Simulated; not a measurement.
# Ga4S4, a composed functional: a self-consistent calculation at fixed positions

Program: an electronic-structure code (development build), plane waves with its own PAW datasets. The cell is strained, with displaced atoms. It was generated, and needn't be a real material.

## Input

Lengths are in Å, energies in eV and positions fractional. Keys for the starting density, mixing and convergence are left out.

```yaml
crystal:
  lattice:
    - [1.809201, 3.060115, -0.025808]
    - [-1.761474, 3.032559, 0.022955]
    - [-0.210831, -0.007121, 15.341947]
  atoms:
    - { symbol: Ga, position: [0.34287, 0.348388, 0.159454] }
    - { symbol: Ga, position: [0.622287, 0.674275, 0.659907] }
    - { symbol: Ga, position: [0.345852, 0.333826, 0.317334] }
    - { symbol: Ga, position: [0.622447, 0.719371, 0.823421] }
    - { symbol: S, position: [0.357892, 0.339854, 0.600333] }
    - { symbol: S, position: [0.612255, 0.758735, 0.109628] }
    - { symbol: S, position: [0.303064, 0.334392, 0.90538] }
    - { symbol: S, position: [0.675822, 0.644076, 0.393422] }
kpoints:
  mp_grid: { grid: [4, 4, 1], shift: [0, 0, 0] }
magnetization:
  spin_polarized: false
scf:
  occupations: { method: fermi_dirac }
hamiltonian:
  pseudopotentials: { kind: paw }
  xc: { exchange: pbe, correlation: pbe, exx: { coeff: 0.146 } }
basis:
  ecutwfc: 420
```

## Result

The hybrid ran on the mesh above. Its free energy and density were then corrected to a 6×6×2 mesh, by adding the change that a PBE run showed between the two meshes.

- Free energy: -18746.6453 eV per cell, -2343.3307 eV per atom (its zero depends on the PAW datasets)
- Valence electrons: 76
- k-points at the start of the run: 10
- Spin: not polarised

Electrons near each atom are the smooth valence density's integral over a sphere (radii in Å: Ga 1.40, S 1.32). The spheres may overlap, only waves up to 11 Å⁻¹ are summed, and the values aren't ionic charges.

| Atom | Electrons |
|---|---|
| Ga 1 | 12.73 |
| Ga 2 | 12.51 |
| Ga 3 | 12.23 |
| Ga 4 | 12.10 |
| S 5 | 5.61 |
| S 6 | 5.72 |
| S 7 | 5.35 |
| S 8 | 5.40 |

Long-wave Fourier components of the smooth valence density, as its integral over the cell times exp(-iG·r), in electrons:

| h k l | d, Å | Re | Im |
|---|---|---|---|
| 0 0 1 | 15.338 | 0.52 | -0.81 |
| 0 0 2 | 7.669 | -19.6 | -3.24 |
| 0 0 3 | 5.112 | -0.05 | 1.82 |
| 0 0 4 | 3.834 | -28.8 | -3.52 |
| 1 0 0 | 3.101 | -29.8 | -2.99 |
| 0 0 5 | 3.067 | -1.06 | 0.37 |
| 0 1 0 | 3.059 | -20.4 | 2.00 |
| 1 0 -1 | 3.054 | 19.1 | -0.67 |
| 1 1 0 | 3.046 | -20.7 | 0.60 |
| 1 0 1 | 3.025 | -19.0 | -4.39 |
| 0 1 1 | 3.013 | -20.6 | 2.13 |
| 1 1 -1 | 2.988 | -25.6 | 2.33 |
| 1 1 1 | 2.987 | 21.1 | 2.50 |
| 0 1 -1 | 2.987 | 24.5 | -3.57 |

This state isn't known to be the ground state.
